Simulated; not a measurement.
# YRh, r2SCANh: a self-consistent calculation at fixed positions

Program: an electronic-structure code (development build), plane waves with its own PAW datasets. The cell is a known structure type with other elements put in, then strained and with its atoms displaced. It was generated, and needn't be a real material.

## Input

Lengths are in Å, energies in eV and positions fractional. Keys for the starting density, mixing and convergence are left out.

```yaml
crystal:
  lattice:
    - [3.303526, -0.020158, 0.002077]
    - [-0.020158, 3.28504, 0.020167]
    - [0.002077, 0.020167, 3.372705]
  atoms:
    - { symbol: "Y", position: [0.513496, 0.511863, 0.488218] }
    - { symbol: Rh, position: [0.022285, 0.994504, 0.995205] }
kpoints:
  mp_grid: { grid: [4, 4, 4], shift: [0, 0, 0] }
magnetization:
  spin_polarized: false
scf:
  occupations: { method: fermi_dirac }
hamiltonian:
  pseudopotentials: { kind: paw }
  xc: r2scanh
basis:
  ecutwfc: 500
```

## Result

The hybrid ran on the mesh above. Its free energy and density were then corrected to a 5×6×5 mesh, by adding the change that an r2SCAN run showed between the two meshes.

- Free energy: -10275.9742 eV per cell, -5137.9871 eV per atom (its zero depends on the PAW datasets)
- Valence electrons: 28
- k-points at the start of the run: 36
- Spin: not polarised

Electrons near each atom are the smooth valence density's integral over a sphere (radii in Å: Y 1.40, Rh 1.40). The spheres may overlap, only waves up to 11 Å⁻¹ are summed, and the values aren't ionic charges.

| Atom | Electrons |
|---|---|
| Y 1 | 9.08 |
| Rh 2 | 16.43 |

Long-wave Fourier components of the smooth valence density, as its integral over the cell times exp(-iG·r), in electrons:

| h k l | d, Å | Re | Im |
|---|---|---|---|
| 0 0 1 | 3.373 | 5.87 | -0.09 |
| 1 0 0 | 3.303 | 5.70 | -1.13 |
| 0 1 0 | 3.285 | 5.80 | 0.84 |
| 0 1 1 | 2.368 | 12.2 | 0.54 |
| 1 0 1 | 2.361 | 12.1 | -0.96 |
| 1 0 -1 | 2.358 | 12.0 | -2.01 |
| 1 -1 0 | 2.344 | 11.9 | -1.49 |
| 0 1 -1 | 2.339 | 12.0 | -0.51 |
| 1 1 0 | 2.315 | 11.8 | -1.44 |
| 1 -1 -1 | 1.931 | 3.44 | -1.04 |
| 1 -1 1 | 1.918 | 3.46 | -1.05 |
| 1 1 1 | 1.917 | 3.51 | -0.24 |
| 1 1 -1 | 1.900 | 3.49 | -0.22 |
| 0 0 2 | 1.686 | 6.67 | 0.56 |

This state isn't known to be the ground state.
